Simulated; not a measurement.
# Si2Nd2Mn2, PBE with spin-orbit coupling: a self-consistent calculation at fixed positions

Program: an electronic-structure code (development build), plane waves with its own PAW datasets. The cell is a known structure type with other elements put in, at an estimated volume. It was generated, and needn't be a real material.

## Input

Lengths are in Å, energies in eV and positions fractional. Keys for the starting density, mixing and convergence are left out.

```yaml
crystal:
  lattice:
    - [4.176304, 0.0, 0.0]
    - [0.0, 4.176304, 0.0]
    - [0.0, 0.0, 6.844498]
  atoms:
    - { symbol: Si, position: [0.0, 0.5, 0.81] }
    - { symbol: Si, position: [0.5, 0.0, 0.19] }
    - { symbol: Nd, position: [0.0, 0.5, 0.31], spin: 3, spin_axis: [0.0, 0.0, 1.0] }
    - { symbol: Nd, position: [0.5, 0.0, 0.69], spin: -3, spin_axis: [0.0, 0.0, 1.0] }
    - { symbol: Mn, position: [0.0, 0.0, 0.0], spin: 4.5, spin_axis: [0.0, 0.0, 1.0] }
    - { symbol: Mn, position: [0.5, 0.5, 0.0], spin: -4.5, spin_axis: [0.0, 0.0, 1.0] }
kpoints:
  mp_grid: { grid: [4, 4, 3], shift: [0.0, 0.0, 0.5] }
magnetization:
  noncollinear: true
  spin_orbit: true
scf:
  occupations: { method: fermi_dirac }
hamiltonian:
  pseudopotentials: { kind: paw_fr }
  xc: pbe
basis:
  ecutwfc: 420
```

## Result

- Free energy: -23748.7257 eV per cell, -3958.1209 eV per atom (its zero depends on the PAW datasets)
- Energy extrapolated to zero smearing: -23748.5413 eV per cell
- Valence electrons: 66
- k-points at the start of the run: 19
- Spin: spinor wavefunctions
- Total spin moment of the cell: about (0.0, 0.0, 0.0) μB

Electrons near each atom are the smooth valence density's integral over a sphere (radii in Å: Si 1.40, Nd 1.40, Mn 1.40). The spheres may overlap, only waves up to 11 Å⁻¹ are summed, and the values aren't ionic charges. The spin moments are the program's own, under a smooth weight round each atom that overlaps its neighbours', so an atom can show some of a neighbour's spin and they needn't add up to the total.

| Atom | Electrons | Spin moment (x, y, z), μB |
|---|---|---|
| Si 1 | 3.59 | 0.00, 0.00, 0.01 |
| Si 2 | 3.59 | 0.00, 0.00, -0.01 |
| Nd 3 | 11.61 | 0.00, 0.00, 2.87 |
| Nd 4 | 11.61 | 0.00, 0.00, -2.87 |
| Mn 5 | 14.71 | 0.00, 0.00, 2.20 |
| Mn 6 | 14.71 | 0.00, 0.00, -2.20 |

Long-wave Fourier components of the smooth valence density, as its integral over the cell times exp(-iG·r), in electrons:

| h k l | d, Å | Re | Im |
|---|---|---|---|
| 0 0 1 | 6.845 | 21.5 | 0.00 |
| 0 1 1 | 3.565 | 0.00 | 11.7 |
| 0 1 -1 | 3.565 | 0.00 | -11.7 |
| 1 0 1 | 3.565 | 0.00 | -11.7 |
| 1 0 -1 | 3.565 | 0.00 | 11.7 |
| 0 0 2 | 3.422 | 8.81 | 0.00 |
| 1 1 0 | 2.953 | 5.65 | 0.00 |
| 1 -1 0 | 2.953 | 5.65 | 0.00 |
| 1 1 1 | 2.712 | 23.1 | 0.00 |
| 1 1 -1 | 2.712 | 23.1 | 0.00 |
| 1 -1 1 | 2.712 | 23.1 | 0.00 |
| 1 -1 -1 | 2.712 | 23.1 | 0.00 |
| 0 1 2 | 2.647 | 0.00 | -8.46 |
| 0 1 -2 | 2.647 | 0.00 | 8.46 |

A later search on this cell and these settings reached a state 30 meV per atom lower, so the state above isn't the ground state. An open f shell has many self-consistent states, and a run often ends in a higher one.
